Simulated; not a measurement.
# K4Ni2Te4, r2SCAN0: a self-consistent calculation at fixed positions

Program: an electronic-structure code (development build), plane waves with its own PAW datasets. The cell is a known structure type with other elements put in, at an estimated volume. It was generated, and needn't be a real material.

## Input

Lengths are in Å, energies in eV and positions fractional. Keys for the starting density, mixing and convergence are left out.

```yaml
crystal:
  lattice:
    - [7.048562, 0.0, 0.0]
    - [3.524281, -7.480464, 0.0]
    - [0.0, 0.0, -6.186949]
  atoms:
    - { symbol: K, position: [0.78674, 0.42652, 0.75] }
    - { symbol: K, position: [0.21326, 0.57348, 0.25] }
    - { symbol: K, position: [0.41364, 0.17272, 0.75] }
    - { symbol: K, position: [0.58636, 0.82728, 0.25] }
    - { symbol: Ni, position: [0.0, 0.0, 0.0] }
    - { symbol: Ni, position: [0.0, 0.0, 0.5] }
    - { symbol: Te, position: [0.27219, 0.79576, 0.75] }
    - { symbol: Te, position: [0.72781, 0.20424, 0.25] }
    - { symbol: Te, position: [0.06795, 0.20424, 0.25] }
    - { symbol: Te, position: [0.93205, 0.79576, 0.75] }
kpoints:
  mp_grid: { grid: [2, 1, 2], shift: [0, 0, 0] }
magnetization:
  spin_polarized: false
scf:
  occupations: { method: fermi_dirac }
hamiltonian:
  pseudopotentials: { kind: paw }
  xc: r2scan0
basis:
  ecutwfc: 500
```

## Result

The hybrid ran on the mesh above. Its free energy and density were then corrected to a 3×3×3 mesh, by adding the change that an r2SCAN run showed between the two meshes.

- Free energy: -45835.2747 eV per cell, -4583.5275 eV per atom (its zero depends on the PAW datasets)
- Valence electrons: 136
- k-points at the start of the run: 4
- Spin: not polarised

Electrons near each atom are the smooth valence density's integral over a sphere (radii in Å: K 1.40, Ni 1.38, Te 1.40). The spheres may overlap, only waves up to 11 Å⁻¹ are summed, and the values aren't ionic charges.

| Atom | Electrons |
|---|---|
| K 1 | 7.81 |
| K 2 | 7.81 |
| K 3 | 7.79 |
| K 4 | 7.79 |
| Ni 5 | 17.90 |
| Ni 6 | 17.90 |
| Te 7 | 14.46 |
| Te 8 | 14.46 |
| Te 9 | 14.46 |
| Te 10 | 14.46 |

Long-wave Fourier components of the smooth valence density, as its integral over the cell times exp(-iG·r), in electrons:

| h k l | d, Å | Re | Im |
|---|---|---|---|
| 0 1 0 | 7.481 | 44.2 | 0.00 |
| 1 0 0 | 6.376 | 45.8 | 0.00 |
| 1 1 0 | 6.376 | 45.8 | 0.00 |
| 0 1 1 | 4.768 | -30.8 | 0.00 |
| 0 1 -1 | 4.768 | 30.8 | 0.00 |
| 1 0 1 | 4.440 | 8.02 | 0.00 |
| 1 0 -1 | 4.440 | -8.02 | 0.00 |
| 1 1 1 | 4.440 | -8.02 | 0.00 |
| 1 1 -1 | 4.440 | 8.02 | 0.00 |
| 1 2 0 | 4.071 | 15.6 | 0.00 |
| 1 -1 0 | 4.071 | 15.6 | 0.00 |
| 0 2 0 | 3.740 | -6.78 | 0.00 |
| 2 1 0 | 3.524 | 28.5 | 0.00 |
| 1 2 1 | 3.401 | -38.3 | 0.00 |

This state isn't known to be the ground state.
